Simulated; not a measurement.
# CoAuF3, r2SCAN0: a self-consistent calculation at fixed positions

Program: an electronic-structure code (development build), plane waves with its own PAW datasets. The cell is a known structure type with other elements put in, at an estimated volume. It was generated, and needn't be a real material.

## Input

Lengths are in Å, energies in eV and positions fractional. Keys for the starting density, mixing and convergence are left out.

```yaml
crystal:
  lattice:
    - [3.77045498, 0.0, 0.0]
    - [0.0, 3.77045498, 0.0]
    - [0.0, 0.0, 3.77045498]
  atoms:
    - { symbol: Co, position: [0.5, 0.5, 0.5], spin: 3.0 }
    - { symbol: Au, position: [0.0, 0.0, 0.0], spin: 0.0 }
    - { symbol: F, position: [0.5, 0.5, 0.0], spin: 0.0 }
    - { symbol: F, position: [0.0, 0.5, 0.5], spin: 0.0 }
    - { symbol: F, position: [0.5, 0.0, 0.5], spin: 0.0 }
kpoints:
  mp_grid: { grid: [3, 3, 3], shift: [0, 0, 0] }
magnetization:
  spin_polarized: true
scf:
  occupations: { method: fermi_dirac, width: 0.1339 }
hamiltonian:
  pseudopotentials: { kind: paw }
  xc: r2scan0
basis:
  ecutwfc: 500
```

## Result

The hybrid ran on the mesh above. Its free energy and density were then corrected to a 5×5×5 mesh, by adding the change that an r2SCAN run showed between the two meshes.

- Free energy: -20716.5271 eV per cell, -4143.3054 eV per atom (its zero depends on the PAW datasets)
- Valence electrons: 57
- Spin: collinear
- Total spin moment of the cell: about 3.0 μB

Electrons near each atom are the smooth valence density's integral over a sphere (radii in Å: Co 1.39, Au 1.40, F 0.96). The spheres may overlap, only waves up to 11 Å⁻¹ are summed, and the values aren't ionic charges. The spin moments are the program's own, from other spheres that don't overlap.

| Atom | Electrons | Spin moment, μB |
|---|---|---|
| Co 1 | 17.67 | 2.60 |
| Au 2 | 17.56 | 0.00 |
| F 3 | 6.84 | 0.07 |
| F 4 | 6.84 | 0.07 |
| F 5 | 6.84 | 0.07 |

Long-wave Fourier components of the smooth valence density, as its integral over the cell times exp(-iG·r), in electrons:

| h k l | d, Å | Re | Im |
|---|---|---|---|
| 0 0 1 | 3.771 | -5.84 | 0.00 |
| 0 1 0 | 3.771 | -5.84 | 0.00 |
| 1 0 0 | 3.771 | -5.84 | 0.00 |
| 0 1 1 | 2.666 | 17.2 | 0.00 |
| 0 1 -1 | 2.666 | 17.1 | 0.00 |
| 1 0 1 | 2.666 | 17.1 | 0.00 |
| 1 0 -1 | 2.666 | 17.2 | 0.00 |
| 1 1 0 | 2.666 | 17.1 | 0.00 |
| 1 -1 0 | 2.666 | 17.2 | 0.00 |
| 1 1 1 | 2.177 | 11.1 | 0.00 |
| 1 1 -1 | 2.177 | 11.1 | 0.00 |
| 1 -1 1 | 2.177 | 11.1 | 0.00 |
| 1 -1 -1 | 2.177 | 11.1 | 0.00 |
| 0 0 2 | 1.885 | 27.0 | 0.00 |

This state isn't known to be the ground state. A hybrid can settle in a wrong state on a partly filled d or f shell, so these values are doubtful.
